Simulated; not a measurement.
# Ge4Ag4Ba2, a composed functional: a self-consistent calculation at fixed positions

Program: an electronic-structure code (development build), plane waves with its own PAW datasets. The cell is strained, with displaced atoms. It was generated, and needn't be a real material.

## Input

Lengths are in Å, energies in eV and positions fractional. Keys for the starting density, mixing and convergence are left out.

```yaml
crystal:
  lattice:
    - [-2.258634, 2.038232, 5.304232]
    - [4.630008, 0.034593, 0.033481]
    - [2.32782, 6.877574, -5.601437]
  atoms:
    - { symbol: Ge, position: [0.074147, 0.37701, 0.314958] }
    - { symbol: Ge, position: [0.568894, 0.383249, 0.807329] }
    - { symbol: Ge, position: [0.425352, 0.615831, 0.190216] }
    - { symbol: Ge, position: [0.942647, 0.615938, 0.702345] }
    - { symbol: Ag, position: [0.119635, 0.248375, 0.618299] }
    - { symbol: Ag, position: [0.627854, 0.252757, 0.122677] }
    - { symbol: Ag, position: [0.364077, 0.757257, 0.870337] }
    - { symbol: Ag, position: [0.881007, 0.768872, 0.374819] }
    - { symbol: Ba, position: [0.009539, 0.009356, 0.998019] }
    - { symbol: Ba, position: [0.504147, 0.997239, 0.491775] }
kpoints:
  mp_grid: { grid: [4, 4, 2], shift: [0.0, 0.0, 0.0] }
magnetization:
  spin_polarized: false
scf:
  occupations: { method: fermi_dirac }
  lower_state_search: "off"
hamiltonian:
  pseudopotentials: { kind: paw }
  xc:
    exchange: { pbe: { weight: 1.0, kappa: 1.025, mu: 0.2761 } }
    correlation: { pbe: { weight: 1.0, beta: 0.061 } }
basis:
  ecutwfc: 420
```

## Result

- Free energy: -59896.9746 eV per cell, -5989.6975 eV per atom (its zero depends on the PAW datasets)
- Energy extrapolated to zero smearing: -59896.9227 eV per cell
- Valence electrons: 152
- k-points at the start of the run: 20
- Spin: not polarised

Electrons near each atom are the smooth valence density's integral over a sphere (radii in Å: Ge 1.40, Ag 1.40, Ba 1.40). The spheres may overlap, only waves up to 11 Å⁻¹ are summed, and the values aren't ionic charges.

| Atom | Electrons |
|---|---|
| Ge 1 | 13.02 |
| Ge 2 | 12.95 |
| Ge 3 | 12.97 |
| Ge 4 | 13.03 |
| Ag 5 | 18.18 |
| Ag 6 | 18.16 |
| Ag 7 | 18.20 |
| Ag 8 | 18.15 |
| Ba 9 | 7.40 |
| Ba 10 | 7.39 |

Long-wave Fourier components of the smooth valence density, as its integral over the cell times exp(-iG·r), in electrons:

| h k l | d, Å | Re | Im |
|---|---|---|---|
| 0 0 1 | 8.424 | -0.32 | 0.23 |
| 1 0 0 | 5.418 | 2.22 | -2.43 |
| 1 0 -1 | 5.386 | -49.0 | -0.34 |
| 0 1 0 | 4.277 | -20.1 | -0.77 |
| 1 -1 -1 | 4.230 | -25.0 | -0.49 |
| 0 0 2 | 4.212 | -22.2 | 2.35 |
| 0 1 1 | 4.047 | -2.44 | -0.68 |
| 1 0 1 | 4.021 | -21.4 | 1.17 |
| 1 0 -2 | 3.982 | -0.38 | -1.48 |
| 1 -1 0 | 3.978 | -0.92 | 0.87 |
| 0 1 -1 | 3.616 | -0.41 | 1.86 |
| 1 -1 -2 | 3.609 | 0.51 | 1.28 |
| 0 1 2 | 3.234 | -5.15 | -1.08 |
| 1 -1 1 | 3.183 | -5.15 | -6.07 |

This state isn't known to be the ground state.
